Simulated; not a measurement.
# TiRb2Br6, r2SCAN: a self-consistent calculation at fixed positions

Program: an electronic-structure code (development build), plane waves with its own PAW datasets. The cell is a known structure type with other elements put in, at an estimated volume. It was generated, and needn't be a real material.

## Input

Lengths are in Å, energies in eV and positions fractional. Keys for the starting density, mixing and convergence are left out.

```yaml
crystal:
  lattice:
    - [0.0, 5.08525006, 5.08525006]
    - [5.08525006, 0.0, 5.08525006]
    - [5.08525006, 5.08525006, 0.0]
  atoms:
    - { symbol: Ti, position: [0.0, 0.0, 0.0] }
    - { symbol: Rb, position: [0.25, 0.25, 0.25] }
    - { symbol: Rb, position: [0.75, 0.75, 0.75] }
    - { symbol: Br, position: [0.75, 0.25, 0.25] }
    - { symbol: Br, position: [0.25, 0.75, 0.25] }
    - { symbol: Br, position: [0.25, 0.75, 0.75] }
    - { symbol: Br, position: [0.75, 0.25, 0.75] }
    - { symbol: Br, position: [0.25, 0.25, 0.75] }
    - { symbol: Br, position: [0.75, 0.75, 0.25] }
kpoints:
  mp_grid: { grid: [3, 3, 3], shift: [0.0, 0.0, 0.0] }
magnetization:
  spin_polarized: false
scf:
  occupations: { method: fermi_dirac }
  lower_state_search: "off"
hamiltonian:
  pseudopotentials: { kind: paw }
  xc: r2scan
basis:
  ecutwfc: 500
```

## Result

- Free energy: -25832.6329 eV per cell, -2870.2925 eV per atom (its zero depends on the PAW datasets)
- Energy extrapolated to zero smearing: -25832.6325 eV per cell
- Valence electrons: 72
- k-points at the start of the run: 4
- Spin: not polarised

Electrons near each atom are the smooth valence density's integral over a sphere (radii in Å: Ti 1.40, Rb 1.40, Br 1.40). The spheres may overlap, only waves up to 11 Å⁻¹ are summed, and the values aren't ionic charges.

| Atom | Electrons |
|---|---|
| Ti 1 | 10.72 |
| Rb 2 | 7.45 |
| Rb 3 | 7.45 |
| Br 4 | 6.12 |
| Br 5 | 6.12 |
| Br 6 | 6.12 |
| Br 7 | 6.12 |
| Br 8 | 6.12 |
| Br 9 | 6.12 |

Long-wave Fourier components of the smooth valence density, as its integral over the cell times exp(-iG·r), in electrons:

| h k l | d, Å | Re | Im |
|---|---|---|---|
| 1 1 1 | 5.872 | 10.1 | 0.00 |
| 0 0 1 | 5.872 | 10.1 | 0.00 |
| 0 1 0 | 5.872 | 10.1 | 0.00 |
| 1 0 0 | 5.872 | 10.1 | 0.00 |
| 0 1 1 | 5.085 | 6.86 | 0.00 |
| 1 0 1 | 5.085 | 6.86 | 0.00 |
| 1 1 0 | 5.085 | 6.86 | 0.00 |
| 1 2 1 | 3.596 | 10.5 | 0.00 |
| 2 1 1 | 3.596 | 10.5 | 0.00 |
| 0 1 -1 | 3.596 | 10.5 | 0.00 |
| 1 0 -1 | 3.596 | 10.5 | 0.00 |
| 1 1 2 | 3.596 | 10.5 | 0.00 |
| 1 -1 0 | 3.596 | 10.5 | 0.00 |
| 0 2 1 | 3.067 | 7.21 | 0.00 |

This state isn't known to be the ground state.
